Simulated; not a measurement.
# MnNbF6, PBE +U: a self-consistent calculation at fixed positions

Program: an electronic-structure code (development build), plane waves with its own PAW datasets. The cell matches entry 1507759 of the Crystallography Open Database, at 1.005 times its volume per atom.

## Input

Lengths are in Å, energies in eV and positions fractional. Keys for the starting density, mixing and convergence are left out.

```yaml
crystal:
  lattice:
    - [5.394653, 0.0, 0.0]
    - [-2.697327, 4.67191, 0.0]
    - [0.0, -3.114603, 4.808274]
  atoms:
    - { symbol: Mn, position: [0.5, 0.0, 0.5], spin: 4.5, spin_axis: [0.0, -0.54367, 0.8393] }
    - { symbol: Nb, position: [0.0, 0.0, 0.0], spin: -1, spin_axis: [0.0, -0.54367, 0.8393] }
    - { symbol: F, position: [0.3427, 0.4819, 0.2427] }
    - { symbol: F, position: [0.7608, 0.1035, 0.2427] }
    - { symbol: F, position: [0.1392, 0.9, 0.2427] }
    - { symbol: F, position: [0.6573, 0.5181, 0.7573] }
    - { symbol: F, position: [0.2392, 0.8965, 0.7573] }
    - { symbol: F, position: [0.8608, 0.1, 0.7573] }
kpoints:
  mp_grid: { grid: [4, 5, 4], shift: [0.0, 0.0, 0.0] }
magnetization:
  noncollinear: true
  spin_orbit: false
scf:
  occupations: { method: fermi_dirac }
hamiltonian:
  pseudopotentials: { kind: paw }
  xc: pbe
  hubbard:
    sites: [{ species: Mn, l: d, u_eff: 5.85 }]
    projectors: all-electron-ortho-atomic
basis:
  ecutwfc: 420
```

## Result

- Free energy: -13306.0098 eV per cell, -1663.2512 eV per atom (its zero depends on the PAW datasets)
- Energy extrapolated to zero smearing: -13305.9242 eV per cell
- Valence electrons: 70
- k-points at the start of the run: 42
- Spin: spinor wavefunctions
- Total spin moment of the cell: about (0.0, -2.2, 3.4) μB

Electrons near each atom are the smooth valence density's integral over a sphere (radii in Å: Mn 1.40, Nb 1.40, F 0.96). The spheres may overlap, only waves up to 11 Å⁻¹ are summed, and the values aren't ionic charges. The spin moments are the program's own, under a smooth weight round each atom that overlaps its neighbours', so an atom can show some of a neighbour's spin and they needn't add up to the total.

| Atom | Electrons | Spin moment (x, y, z), μB |
|---|---|---|
| Mn 1 | 14.03 | 0.00, -2.38, 3.67 |
| Nb 2 | 11.88 | 0.00, 0.34, -0.53 |
| F 3 | 6.75 | 0.00, -0.04, 0.06 |
| F 4 | 6.75 | 0.00, -0.04, 0.06 |
| F 5 | 6.75 | 0.00, -0.04, 0.06 |
| F 6 | 6.75 | 0.00, -0.04, 0.06 |
| F 7 | 6.75 | 0.00, -0.04, 0.06 |
| F 8 | 6.75 | 0.00, -0.04, 0.06 |

Eigenvalues of the Hubbard occupation matrices (spin and orbital together):

- Mn 1 3d: 0.02 0.02 0.02 0.06 0.06 0.99 0.99 1.00 1.00 1.00

Long-wave Fourier components of the smooth valence density, as the integral over the cell of the density times exp(-iG·r), in electrons:

| h k l | d, Å | Re | Im |
|---|---|---|---|
| 0 0 1 | 4.808 | -1.22 | 0.00 |
| 0 1 -1 | 4.445 | -1.10 | 0.00 |
| 1 -1 0 | 4.445 | -1.10 | 0.00 |
| 1 0 0 | 4.445 | -1.10 | 0.00 |
| 0 1 0 | 3.921 | 27.4 | 0.00 |
| 1 -1 1 | 3.921 | 27.4 | 0.00 |
| 1 0 -1 | 3.921 | 27.4 | 0.00 |
| 1 -1 -1 | 2.855 | 9.94 | 0.00 |
| 1 0 1 | 2.855 | 9.94 | 0.00 |
| 0 1 -2 | 2.855 | 9.94 | 0.00 |
| 1 -2 1 | 2.697 | 2.14 | 0.00 |
| 1 1 -1 | 2.697 | 2.14 | 0.00 |
| 2 -1 0 | 2.697 | 2.14 | 0.00 |
| 0 1 1 | 2.455 | -4.79 | 0.00 |

This state isn't known to be the ground state.
